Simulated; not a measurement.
# NiCr2S4, r2SCAN: a self-consistent calculation at fixed positions

Program: an electronic-structure code (development build), plane waves with its own PAW datasets. The cell is strained, with displaced atoms. It was generated, and needn't be a real material.

## Input

Lengths are in Å, energies in eV and positions fractional. Keys for the starting density, mixing and convergence are left out.

```yaml
crystal:
  lattice:
    - [-0.00254, 3.477503, -0.010714]
    - [6.081697, -0.004412, 0.004909]
    - [-2.942216, 1.758329, -5.668449]
  atoms:
    - { symbol: Ni, position: [0.512781, 0.521392, 0.972873] }
    - { symbol: Cr, position: [0.260866, 0.758741, 0.541888] }
    - { symbol: Cr, position: [0.734805, 0.228386, 0.480286] }
    - { symbol: S, position: [0.866245, 0.449097, 0.26034] }
    - { symbol: S, position: [0.123185, 0.557017, 0.74255] }
    - { symbol: S, position: [0.333018, 0.917888, 0.22179] }
    - { symbol: S, position: [0.610517, 0.021958, 0.734245] }
kpoints:
  mp_grid: { grid: [5, 4, 3], shift: [0.0, 0.0, 0.5] }
magnetization:
  spin_polarized: false
scf:
  occupations: { method: gaussian, width: 0.1671 }
  lower_state_search: "off"
hamiltonian:
  pseudopotentials: { kind: paw }
  xc: r2scan
basis:
  ecutwfc: 500
```

## Result

- Free energy: -16235.2391 eV per cell, -2319.3199 eV per atom (its zero depends on the PAW datasets)
- Energy extrapolated to zero smearing: -16235.1629 eV per cell
- Valence electrons: 70
- k-points at the start of the run: 31
- Spin: not polarised

Electrons near each atom are the smooth valence density's integral over a sphere (radii in Å: Ni 1.38, Cr 1.40, S 1.32). The spheres may overlap, only waves up to 11 Å⁻¹ are summed, and the values aren't ionic charges.

| Atom | Electrons |
|---|---|
| Ni 1 | 17.58 |
| Cr 2 | 13.62 |
| Cr 3 | 13.18 |
| S 4 | 5.30 |
| S 5 | 5.52 |
| S 6 | 5.33 |
| S 7 | 5.43 |

Long-wave Fourier components of the smooth valence density, as the integral over the cell of the density times exp(-iG·r), in electrons:

| h k l | d, Å | Re | Im |
|---|---|---|---|
| 0 0 1 | 5.661 | -7.88 | 4.47 |
| 0 1 0 | 5.395 | -13.9 | 4.11 |
| 0 1 -1 | 5.320 | -12.2 | 4.93 |
| 1 0 1 | 3.330 | -9.11 | -3.00 |
| 1 0 0 | 3.318 | -15.4 | 0.60 |
| 0 1 1 | 3.231 | -19.2 | 0.35 |
| 0 1 -2 | 3.183 | -18.2 | 5.94 |
| 0 2 -1 | 3.040 | 24.4 | -3.67 |
| 1 -1 1 | 3.021 | 26.6 | 0.78 |
| 1 1 0 | 3.017 | 27.7 | -2.67 |
| 0 0 2 | 2.830 | 19.7 | 0.87 |
| 0 2 0 | 2.697 | 1.90 | -3.70 |
| 1 1 1 | 2.678 | -10.3 | -2.21 |
| 1 -1 0 | 2.668 | -11.5 | 1.07 |

This state isn't known to be the ground state. Spin polarisation was switched off, and a magnetic state may lie much lower.
